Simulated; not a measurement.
# Ba2CoO6W, LDA: a self-consistent calculation at fixed positions

Program: an electronic-structure code (development build), plane waves with its own PAW datasets. The cell is strained, with displaced atoms. It was generated, and needn't be a real material.

## Input

Lengths are in Å, energies in eV and positions fractional. Keys for the starting density, mixing and convergence are left out.

```yaml
crystal:
  lattice:
    - [0.166554, 3.974254, 3.933077]
    - [4.243883, -0.006507, 4.106138]
    - [4.223863, 4.127295, 0.013513]
  atoms:
    - { symbol: Ba, position: [0.21165, 0.283188, 0.241683] }
    - { symbol: Ba, position: [0.713116, 0.762764, 0.792917] }
    - { symbol: Co, position: [0.018354, 0.995927, 0.005513] }
    - { symbol: O, position: [0.728011, 0.295443, 0.232977] }
    - { symbol: O, position: [0.250843, 0.732731, 0.267316] }
    - { symbol: O, position: [0.26516, 0.730755, 0.753763] }
    - { symbol: O, position: [0.734717, 0.250577, 0.754195] }
    - { symbol: O, position: [0.252657, 0.256194, 0.772582] }
    - { symbol: O, position: [0.740494, 0.733004, 0.24492] }
    - { symbol: W, position: [0.503638, 0.532109, 0.457789] }
kpoints:
  mp_grid: { grid: [4, 4, 4], shift: [0.0, 0.5, 0.5] }
magnetization:
  spin_polarized: false
scf:
  occupations: { method: fermi_dirac }
  lower_state_search: "off"
hamiltonian:
  pseudopotentials: { kind: paw }
  xc: lda
basis:
  ecutwfc: 420
```

## Result

- Free energy: -30089.6155 eV per cell, -3008.9615 eV per atom (its zero depends on the PAW datasets)
- Energy extrapolated to zero smearing: -30089.5343 eV per cell
- Valence electrons: 87
- k-points at the start of the run: 32
- Spin: not polarised

Electrons near each atom are the smooth valence density's integral over a sphere (radii in Å: Ba 1.40, Co 1.39, O 0.95, W 1.40). The spheres may overlap, only waves up to 11 Å⁻¹ are summed, and the values aren't ionic charges.

| Atom | Electrons |
|---|---|
| Ba 1 | 7.42 |
| Ba 2 | 7.45 |
| Co 3 | 16.62 |
| O 4 | 5.69 |
| O 5 | 5.78 |
| O 6 | 5.61 |
| O 7 | 5.57 |
| O 8 | 5.61 |
| O 9 | 5.81 |
| W 10 | 13.62 |

Long-wave Fourier components of the smooth valence density, as its integral over the cell times exp(-iG·r), in electrons:

| h k l | d, Å | Re | Im |
|---|---|---|---|
| 0 1 0 | 4.778 | 0.30 | 2.51 |
| 1 1 1 | 4.762 | 0.35 | -2.20 |
| 0 0 1 | 4.745 | 8.06 | -3.14 |
| 1 0 0 | 4.511 | 2.35 | -1.52 |
| 0 1 1 | 4.145 | 23.4 | 3.27 |
| 1 0 1 | 4.050 | 22.6 | -0.69 |
| 1 1 0 | 4.007 | 22.8 | -4.50 |
| 1 1 2 | 2.952 | 16.1 | -0.98 |
| 1 2 1 | 2.951 | 17.5 | -2.12 |
| 0 1 -1 | 2.908 | 15.7 | -5.51 |
| 1 -1 0 | 2.844 | 16.2 | 0.88 |
| 1 0 -1 | 2.816 | 15.4 | -0.41 |
| 2 1 1 | 2.792 | 15.8 | -2.28 |
| 1 2 2 | 2.536 | 4.75 | -2.45 |

This state isn't known to be the ground state.
